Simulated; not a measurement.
# S8Al4Na4, r2SCAN: a self-consistent calculation at fixed positions

Program: an electronic-structure code (development build), plane waves with its own PAW datasets. The cell is a known structure type with other elements put in, at an estimated volume. It was generated, and needn't be a real material.

## Input

Lengths are in Å, energies in eV and positions fractional. Keys for the starting density, mixing and convergence are left out.

```yaml
crystal:
  lattice:
    - [6.766534, 0.0, 0.0]
    - [0.0, 8.197634, 0.0]
    - [0.0, 0.0, 6.469801]
  atoms:
    - { symbol: S, position: [0.0637, 0.1152, 0.6337] }
    - { symbol: S, position: [0.9363, 0.8848, 0.1337] }
    - { symbol: S, position: [0.4363, 0.6152, 0.1337] }
    - { symbol: S, position: [0.5637, 0.3848, 0.6337] }
    - { symbol: S, position: [0.406, 0.1371, 0.1131] }
    - { symbol: S, position: [0.594, 0.8629, 0.6131] }
    - { symbol: S, position: [0.094, 0.6371, 0.6131] }
    - { symbol: S, position: [0.906, 0.3629, 0.1131] }
    - { symbol: Al, position: [0.0735, 0.1256, 0.0] }
    - { symbol: Al, position: [0.9265, 0.8744, 0.5] }
    - { symbol: Al, position: [0.4265, 0.6256, 0.5] }
    - { symbol: Al, position: [0.5735, 0.3744, 0.0] }
    - { symbol: Na, position: [0.0849, 0.6188, 0.003] }
    - { symbol: Na, position: [0.9151, 0.3812, 0.503] }
    - { symbol: Na, position: [0.4151, 0.1188, 0.503] }
    - { symbol: Na, position: [0.5849, 0.8812, 0.003] }
kpoints:
  mp_grid: { grid: [3, 3, 3], shift: [0.0, 0.5, 0.5] }
magnetization:
  spin_polarized: false
scf:
  occupations: { method: fermi_dirac }
  lower_state_search: "off"
hamiltonian:
  pseudopotentials: { kind: paw }
  xc: r2scan
basis:
  ecutwfc: 500
```

## Result

- Free energy: -15383.1967 eV per cell, -961.4498 eV per atom (its zero depends on the PAW datasets)
- Energy extrapolated to zero smearing: -15383.1967 eV per cell
- Valence electrons: 96
- k-points at the start of the run: 8
- Spin: not polarised

Electrons near each atom are the smooth valence density's integral over a sphere (radii in Å: S 1.32, Al 1.40, Na 1.40). The spheres may overlap, only waves up to 11 Å⁻¹ are summed, and the values aren't ionic charges.

| Atom | Electrons |
|---|---|
| S 1 | 5.44 |
| S 2 | 5.44 |
| S 3 | 5.44 |
| S 4 | 5.44 |
| S 5 | 5.44 |
| S 6 | 5.44 |
| S 7 | 5.44 |
| S 8 | 5.44 |
| Al 9 | 2.09 |
| Al 10 | 2.09 |
| Al 11 | 2.09 |
| Al 12 | 2.09 |
| Na 13 | 8.54 |
| Na 14 | 8.54 |
| Na 15 | 8.54 |
| Na 16 | 8.54 |

Long-wave Fourier components of the smooth valence density, as the integral over the cell of the density times exp(-iG·r), in electrons:

| h k l | d, Å | Re | Im |
|---|---|---|---|
| 1 1 0 | 5.218 | -13.2 | 0.00 |
| 1 -1 0 | 5.218 | -13.2 | 0.00 |
| 0 1 1 | 5.079 | 0.36 | 14.6 |
| 0 1 -1 | 5.079 | -0.36 | 14.6 |
| 0 2 0 | 4.099 | 1.83 | 0.00 |
| 1 1 1 | 4.062 | 0.01 | 8.50 |
| 1 1 -1 | 4.062 | -0.01 | 8.50 |
| 1 -1 1 | 4.062 | 0.01 | 8.50 |
| 1 -1 -1 | 4.062 | -0.01 | 8.50 |
| 1 2 0 | 3.506 | -28.4 | 0.00 |
| 1 -2 0 | 3.506 | 28.4 | 0.00 |
| 2 0 0 | 3.383 | 28.9 | 0.00 |
| 0 0 2 | 3.235 | 30.1 | -25.3 |
| 2 1 0 | 3.127 | 18.1 | 0.00 |

This state isn't known to be the ground state.
